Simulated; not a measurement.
# SiMg2, PBE: a self-consistent calculation at fixed positions

Program: an electronic-structure code (development build), plane waves with its own PAW datasets. The cell is strained, with displaced atoms. It was generated, and needn't be a real material.

## Input

Lengths are in Å, energies in eV and positions fractional. Keys for the starting density, mixing and convergence are left out.

```yaml
crystal:
  lattice:
    - [-0.005689, 3.237516, 3.192016]
    - [3.186029, 0.023094, 3.163233]
    - [3.2078, 3.230505, 0.001323]
  atoms:
    - { symbol: Si, position: [0.882754, 0.034959, 0.104734] }
    - { symbol: Mg, position: [0.305328, 0.222149, 0.256516] }
    - { symbol: Mg, position: [0.750305, 0.84138, 0.6689] }
kpoints:
  mp_grid: { grid: [5, 5, 5], shift: [0.0, 0.5, 0.5] }
magnetization:
  spin_polarized: false
scf:
  occupations: { method: fermi_dirac }
  lower_state_search: "off"
hamiltonian:
  pseudopotentials: { kind: paw }
  xc: pbe
basis:
  ecutwfc: 420
```

## Result

- Free energy: -4481.4125 eV per cell, -1493.8042 eV per atom (its zero depends on the PAW datasets)
- Energy extrapolated to zero smearing: -4481.4091 eV per cell
- Valence electrons: 24
- k-points at the start of the run: 63
- Spin: not polarised

Electrons near each atom are the smooth valence density's integral over a sphere (radii in Å: Si 1.40, Mg 1.40). The spheres may overlap, only waves up to 11 Å⁻¹ are summed, and the values aren't ionic charges.

| Atom | Electrons |
|---|---|
| Si 1 | 3.55 |
| Mg 2 | 9.14 |
| Mg 3 | 9.18 |

Long-wave Fourier components of the smooth valence density, as its integral over the cell times exp(-iG·r), in electrons:

| h k l | d, Å | Re | Im |
|---|---|---|---|
| 1 0 0 | 3.711 | -1.27 | 1.83 |
| 1 1 1 | 3.701 | 3.00 | -0.43 |
| 0 0 1 | 3.700 | -2.65 | -2.24 |
| 0 1 0 | 3.666 | 7.31 | -1.52 |
| 1 0 1 | 3.222 | -11.7 | -0.68 |
| 0 1 1 | 3.200 | -13.6 | -1.63 |
| 1 1 0 | 3.177 | -12.0 | 5.93 |
| 1 1 2 | 2.276 | 11.6 | 0.91 |
| 2 1 1 | 2.273 | 11.5 | -3.56 |
| 1 -1 0 | 2.265 | 10.6 | 0.46 |
| 1 0 -1 | 2.264 | 11.2 | -4.73 |
| 0 1 -1 | 2.252 | 9.02 | -3.97 |
| 1 2 1 | 2.245 | 11.3 | -4.01 |
| 2 1 2 | 1.946 | -5.73 | 0.46 |

This state isn't known to be the ground state.
